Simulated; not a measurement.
# Zr2BiN2, a composed functional: a self-consistent calculation at fixed positions

Program: an electronic-structure code (development build), plane waves with its own PAW datasets. The cell is a known structure type with other elements put in, at an estimated volume. It was generated, and needn't be a real material.

## Input

Lengths are in Å, energies in eV and positions fractional. Keys for the starting density, mixing and convergence are left out.

```yaml
crystal:
  lattice:
    - [1.914529, 3.316059, 0.0]
    - [-1.914529, 3.316059, 0.0]
    - [0.0, 0.0, 6.810518]
  atoms:
    - { symbol: Zr, position: [0.6667, 0.6666, 0.2793] }
    - { symbol: Zr, position: [0.3333, 0.3334, 0.7207] }
    - { symbol: Bi, position: [0.0, 0.0, 0.0] }
    - { symbol: "N", position: [0.6667, 0.6666, 0.6287] }
    - { symbol: "N", position: [0.3333, 0.3334, 0.3713] }
kpoints:
  mp_grid: { grid: [3, 3, 2], shift: [0, 0, 0] }
magnetization:
  spin_polarized: false
scf:
  occupations: { method: fermi_dirac }
hamiltonian:
  pseudopotentials: { kind: paw }
  xc:
    exchange: pbe
    correlation: pbe
    exx: { coeff: 0.193, omega: 0.163 }
basis:
  ecutwfc: 420
```

## Result

The hybrid ran on the mesh above. Its free energy and density were then corrected to a 5×5×3 mesh, by adding the change that a PBE run showed between the two meshes.

- Free energy: -21541.8537 eV per cell, -4308.3707 eV per atom (its zero depends on the PAW datasets)
- Valence electrons: 49
- k-points at the start of the run: 8
- Spin: not polarised

Electrons near each atom are the smooth valence density's integral over a sphere (radii in Å: Zr 1.40, Bi 1.40, N 1.02). The spheres may overlap, only waves up to 11 Å⁻¹ are summed, and the values aren't ionic charges.

| Atom | Electrons |
|---|---|
| Zr 1 | 9.97 |
| Zr 2 | 9.97 |
| Bi 3 | 13.24 |
| N 4 | 4.78 |
| N 5 | 4.78 |

Long-wave Fourier components of the smooth valence density, as its integral over the cell times exp(-iG·r), in electrons:

| h k l | d, Å | Re | Im |
|---|---|---|---|
| 0 0 1 | 6.811 | 2.80 | 0.00 |
| 0 0 2 | 3.405 | -3.79 | 0.00 |
| 0 1 0 | 3.316 | -1.51 | 0.00 |
| 1 0 0 | 3.316 | -1.50 | 0.00 |
| 1 1 0 | 3.316 | -1.50 | 0.00 |
| 0 1 1 | 2.981 | 16.8 | 0.00 |
| 0 1 -1 | 2.981 | 5.84 | 0.00 |
| 1 0 1 | 2.981 | 16.8 | 0.00 |
| 1 0 -1 | 2.981 | 5.84 | 0.00 |
| 1 1 1 | 2.981 | 5.84 | 0.00 |
| 1 1 -1 | 2.981 | 16.8 | 0.00 |
| 0 1 2 | 2.376 | 11.9 | 0.00 |
| 0 1 -2 | 2.376 | 7.96 | 0.00 |
| 1 0 2 | 2.376 | 11.9 | 0.00 |

This state isn't known to be the ground state.
